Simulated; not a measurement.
# Mn2DySi2, PBE: a self-consistent calculation at fixed positions

Program: an electronic-structure code (development build), plane waves with its own PAW datasets. The cell is strained, with displaced atoms. It was generated, and needn't be a real material.

## Input

Lengths are in Å, energies in eV and positions fractional. Keys for the starting density, mixing and convergence are left out.

```yaml
crystal:
  lattice:
    - [0.037975, 3.917122, 0.038733]
    - [3.814331, 0.037975, 0.029801]
    - [1.886429, 1.925918, -5.162731]
  atoms:
    - { symbol: Mn, position: [0.742269, 0.249801, 0.492477] }
    - { symbol: Mn, position: [0.260187, 0.740109, 0.505543] }
    - { symbol: Dy, position: [0.000173, 0.994348, 0.997707] }
    - { symbol: Si, position: [0.370763, 0.377219, 0.25529] }
    - { symbol: Si, position: [0.618051, 0.627725, 0.758282] }
kpoints:
  mp_grid: { grid: [5, 5, 4], shift: [0.5, 0.5, 0.0] }
magnetization:
  spin_polarized: false
scf:
  occupations: { method: fermi_dirac }
  lower_state_search: "off"
hamiltonian:
  pseudopotentials: { kind: paw }
  xc: pbe
basis:
  ecutwfc: 420
```

## Result

- Free energy: -19673.3862 eV per cell, -3934.6772 eV per atom (its zero depends on the PAW datasets)
- Energy extrapolated to zero smearing: -19672.9186 eV per cell
- Valence electrons: 58
- k-points at the start of the run: 51
- Spin: not polarised

Electrons near each atom are the smooth valence density's integral over a sphere (radii in Å: Mn 1.40, Dy 1.40, Si 1.40). The spheres may overlap, only waves up to 11 Å⁻¹ are summed, and the values aren't ionic charges.

| Atom | Electrons |
|---|---|
| Mn 1 | 14.94 |
| Mn 2 | 14.95 |
| Dy 3 | 17.94 |
| Si 4 | 3.90 |
| Si 5 | 3.81 |

Long-wave Fourier components of the smooth valence density, as the integral over the cell of the density times exp(-iG·r), in electrons:

| h k l | d, Å | Re | Im |
|---|---|---|---|
| 0 0 1 | 5.196 | -9.56 | 0.07 |
| 1 0 0 | 3.688 | 10.6 | -0.10 |
| 1 0 1 | 3.641 | 14.2 | 0.21 |
| 0 1 0 | 3.598 | 11.1 | 0.53 |
| 0 1 1 | 3.563 | 11.5 | 0.85 |
| 1 1 1 | 2.759 | -6.12 | -0.06 |
| 1 -1 0 | 2.706 | -6.12 | 0.43 |
| 1 0 -1 | 2.620 | 12.7 | -0.10 |
| 0 0 2 | 2.598 | 28.6 | 0.69 |
| 0 1 -1 | 2.584 | 13.5 | 0.29 |
| 1 0 2 | 2.570 | 9.52 | 0.25 |
| 0 1 2 | 2.545 | 12.9 | 0.65 |
| 1 1 0 | 2.462 | 28.8 | 0.81 |
| 1 1 2 | 2.412 | 28.1 | 1.31 |

This state isn't known to be the ground state. Spin polarisation was switched off, and a magnetic state may lie much lower.
